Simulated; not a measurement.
# NiF6Pt, PBE +U: a self-consistent calculation at fixed positions

Program: an electronic-structure code (development build), plane waves with its own PAW datasets. The cell is strained, with displaced atoms. It was generated, and needn't be a real material.

## Input

Lengths are in Å, energies in eV and positions fractional. Keys for the starting density, mixing and convergence are left out.

```yaml
crystal:
  lattice:
    - [4.842274, -0.17296, 0.03624]
    - [-2.570925, 4.132938, 0.053905]
    - [-2.437546, 1.512225, 4.532566]
  atoms:
    - { symbol: Ni, position: [0.501943, 0.491894, 0.489821] }
    - { symbol: F, position: [0.221489, 0.120225, 0.722226] }
    - { symbol: F, position: [0.870459, 0.357459, 0.747652] }
    - { symbol: F, position: [0.596492, 0.751402, 0.743252] }
    - { symbol: F, position: [0.809031, 0.903522, 0.239539] }
    - { symbol: F, position: [0.099202, 0.617818, 0.253482] }
    - { symbol: F, position: [0.397877, 0.233742, 0.284817] }
    - { symbol: Pt, position: [0.994963, 0.989915, 0.013245] }
kpoints:
  mp_grid: { grid: [5, 5, 4], shift: [0.0, 0.5, 0.0] }
magnetization:
  spin_polarized: true
scf:
  occupations: { method: cold, width: 0.0911 }
hamiltonian:
  pseudopotentials: { kind: paw }
  xc: pbe
  hubbard:
    projectors: all-electron-ortho-atomic
    sites: [{ species: Ni, l: d, u_eff: 4.78 }]
basis:
  ecutwfc: 420
```

## Result

- Free energy: -23203.5502 eV per cell, -2900.4438 eV per atom (its zero depends on the PAW datasets)
- Energy extrapolated to zero smearing: -23203.5502 eV per cell
- Valence electrons: 78
- k-points at the start of the run: 51
- Spin: collinear
- Total spin moment of the cell: about 2.0 μB

Electrons near each atom are the smooth valence density's integral over a sphere (radii in Å: Ni 1.38, F 0.96, Pt 1.40). The spheres may overlap, only waves up to 11 Å⁻¹ are summed, and the values aren't ionic charges. The spin moments are the program's own, from other spheres that don't overlap.

| Atom | Electrons | Spin moment, μB |
|---|---|---|
| Ni 1 | 18.35 | 1.63 |
| F 2 | 6.82 | 0.04 |
| F 3 | 6.81 | 0.03 |
| F 4 | 6.73 | 0.03 |
| F 5 | 7.16 | 0.03 |
| F 6 | 6.82 | 0.03 |
| F 7 | 6.80 | 0.03 |
| Pt 8 | 18.95 | 0.03 |

Eigenvalues of the Hubbard occupation matrices (spin up; spin down):

- Ni 1 3d: 0.98 0.99 1.00 1.00 1.00; 0.11 0.14 0.99 1.00 1.00

Long-wave Fourier components of the smooth valence density, as its integral over the cell times exp(-iG·r), in electrons:

| h k l | d, Å | Re | Im |
|---|---|---|---|
| 0 0 1 | 4.524 | -4.18 | -1.95 |
| 1 -1 -1 | 4.092 | 1.51 | 4.17 |
| 1 0 0 | 3.887 | 0.50 | 0.89 |
| 0 1 0 | 3.832 | -0.30 | -1.32 |
| 1 -1 0 | 3.618 | 30.7 | -1.94 |
| 0 1 1 | 3.525 | 29.9 | 2.89 |
| 1 0 -1 | 3.411 | 29.9 | 4.22 |
| 1 -1 -2 | 2.666 | 17.1 | -0.01 |
| 1 0 1 | 2.634 | 20.0 | 0.13 |
| 0 1 -1 | 2.553 | 17.3 | 3.16 |
| 1 -2 -1 | 2.428 | 7.11 | -1.88 |
| 2 -1 -1 | 2.416 | 4.15 | 0.28 |
| 0 1 2 | 2.291 | -3.21 | -3.99 |
| 1 -1 1 | 2.289 | -7.73 | 0.47 |

This state isn't known to be the ground state.
